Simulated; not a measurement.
# Se4Cu2Al2, a composed functional: a self-consistent calculation at fixed positions

Program: an electronic-structure code (development build), plane waves with its own PAW datasets. The cell is strained, with displaced atoms. It was generated, and needn't be a real material.

## Input

Lengths are in Å, energies in eV and positions fractional. Keys for the starting density, mixing and convergence are left out.

```yaml
crystal:
  lattice:
    - [-0.007162, 5.597143, 0.013357]
    - [5.880617, -0.007162, -0.008591]
    - [2.94508, 2.782005, -5.565967]
  atoms:
    - { symbol: Se, position: [0.379867, 0.382925, 0.761659] }
    - { symbol: Se, position: [0.589764, 0.117367, 0.251372] }
    - { symbol: Se, position: [0.93394, 0.858941, 0.689714] }
    - { symbol: Se, position: [0.154871, 0.602514, 0.268182] }
    - { symbol: Cu, position: [0.014956, 0.056408, 0.97429] }
    - { symbol: Cu, position: [0.752727, 0.225647, 0.536357] }
    - { symbol: Al, position: [0.526629, 0.485095, 0.994048] }
    - { symbol: Al, position: [0.187357, 0.699657, 0.539286] }
kpoints:
  mp_grid: { grid: [2, 2, 2], shift: [0, 0, 0] }
magnetization:
  spin_polarized: false
scf:
  occupations: { method: fermi_dirac }
hamiltonian:
  pseudopotentials: { kind: paw }
  xc:
    exchange: pbe
    correlation: pbe
    exx: [{ coeff: 0.155, omega: 0.866 }, { coeff: 0.037 }]
basis:
  ecutwfc: 420
```

## Result

The hybrid ran on the mesh above. Its free energy and density were then corrected to a 4×4×3 mesh, by adding the change that a PBE run showed between the two meshes.

- Free energy: -36206.0843 eV per cell, -4525.7605 eV per atom (its zero depends on the PAW datasets)
- Valence electrons: 108
- k-points at the start of the run: 8
- Spin: not polarised

Electrons near each atom are the smooth valence density's integral over a sphere (radii in Å: Se 1.40, Cu 1.40, Al 1.40). The spheres may overlap, only waves up to 11 Å⁻¹ are summed, and the values aren't ionic charges.

| Atom | Electrons |
|---|---|
| Se 1 | 15.29 |
| Se 2 | 15.15 |
| Se 3 | 15.43 |
| Se 4 | 15.19 |
| Cu 5 | 18.36 |
| Cu 6 | 18.38 |
| Al 7 | 2.25 |
| Al 8 | 3.06 |

Long-wave Fourier components of the smooth valence density, as the integral over the cell of the density times exp(-iG·r), in electrons:

| h k l | d, Å | Re | Im |
|---|---|---|---|
| 0 0 1 | 5.568 | -5.68 | 6.16 |
| 0 1 1 | 5.207 | 12.1 | 5.08 |
| 0 1 0 | 5.194 | 14.3 | -21.1 |
| 1 0 0 | 5.011 | 15.1 | 6.38 |
| 1 0 1 | 4.992 | 5.27 | -9.53 |
| 1 -1 0 | 4.059 | -0.94 | 2.85 |
| 1 1 1 | 4.049 | -0.88 | -1.85 |
| 1 -1 -1 | 3.289 | 23.4 | -39.3 |
| 1 1 0 | 3.277 | 31.2 | 41.2 |
| 1 1 2 | 3.273 | 33.2 | -50.1 |
| 1 -1 1 | 3.272 | 33.7 | 44.8 |
| 0 1 2 | 3.143 | 19.3 | -20.3 |
| 0 1 -1 | 3.135 | 6.45 | 2.49 |
| 1 0 -1 | 3.100 | 11.3 | -23.6 |

This state isn't known to be the ground state.
